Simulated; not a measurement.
# AgZn, PBE: a self-consistent calculation at fixed positions

Program: an electronic-structure code (development build), plane waves with its own PAW datasets. The cell matches entry 9008800 of the Crystallography Open Database, at 1.008 times its volume per atom.

## Input

Lengths are in Å, energies in eV and positions fractional. Keys for the starting density, mixing and convergence are left out.

```yaml
crystal:
  lattice:
    - [3.164494, 0.0, 0.0]
    - [0.0, 3.164494, 0.0]
    - [0.0, 0.0, 3.164494]
  atoms:
    - { symbol: Ag, position: [0.0, 0.0, 0.0] }
    - { symbol: Zn, position: [0.5, 0.5, 0.5] }
kpoints:
  mp_grid: { grid: [6, 6, 6], shift: [0.5, 0.5, 0.5] }
magnetization:
  spin_polarized: false
scf:
  occupations: { method: fermi_dirac }
  lower_state_search: "off"
hamiltonian:
  pseudopotentials: { kind: paw }
  xc: pbe
basis:
  ecutwfc: 420
```

## Result

- Free energy: -10909.7477 eV per cell, -5454.8738 eV per atom (its zero depends on the PAW datasets)
- Energy extrapolated to zero smearing: -10909.7426 eV per cell
- Valence electrons: 31
- k-points at the start of the run: 10
- Spin: not polarised

Electrons near each atom are the smooth valence density's integral over a sphere (radii in Å: Ag 1.40, Zn 1.40). The spheres may overlap, only waves up to 11 Å⁻¹ are summed, and the values aren't ionic charges.

| Atom | Electrons |
|---|---|
| Ag 1 | 18.15 |
| Zn 2 | 11.32 |

Long-wave Fourier components of the smooth valence density, as its integral over the cell times exp(-iG·r), in electrons:

| h k l | d, Å | Re | Im |
|---|---|---|---|
| 0 0 1 | 3.164 | 4.43 | 0.00 |
| 0 1 0 | 3.164 | 4.43 | 0.00 |
| 1 0 0 | 3.164 | 4.43 | 0.00 |
| 0 1 1 | 2.238 | 16.5 | 0.00 |
| 0 1 -1 | 2.238 | 16.5 | 0.00 |
| 1 0 1 | 2.238 | 16.5 | 0.00 |
| 1 0 -1 | 2.238 | 16.5 | 0.00 |
| 1 1 0 | 2.238 | 16.5 | 0.00 |
| 1 -1 0 | 2.238 | 16.5 | 0.00 |
| 1 1 1 | 1.827 | 1.40 | 0.00 |
| 1 1 -1 | 1.827 | 1.40 | 0.00 |
| 1 -1 1 | 1.827 | 1.40 | 0.00 |
| 1 -1 -1 | 1.827 | 1.40 | 0.00 |
| 0 0 2 | 1.582 | 10.8 | 0.00 |

This state isn't known to be the ground state.
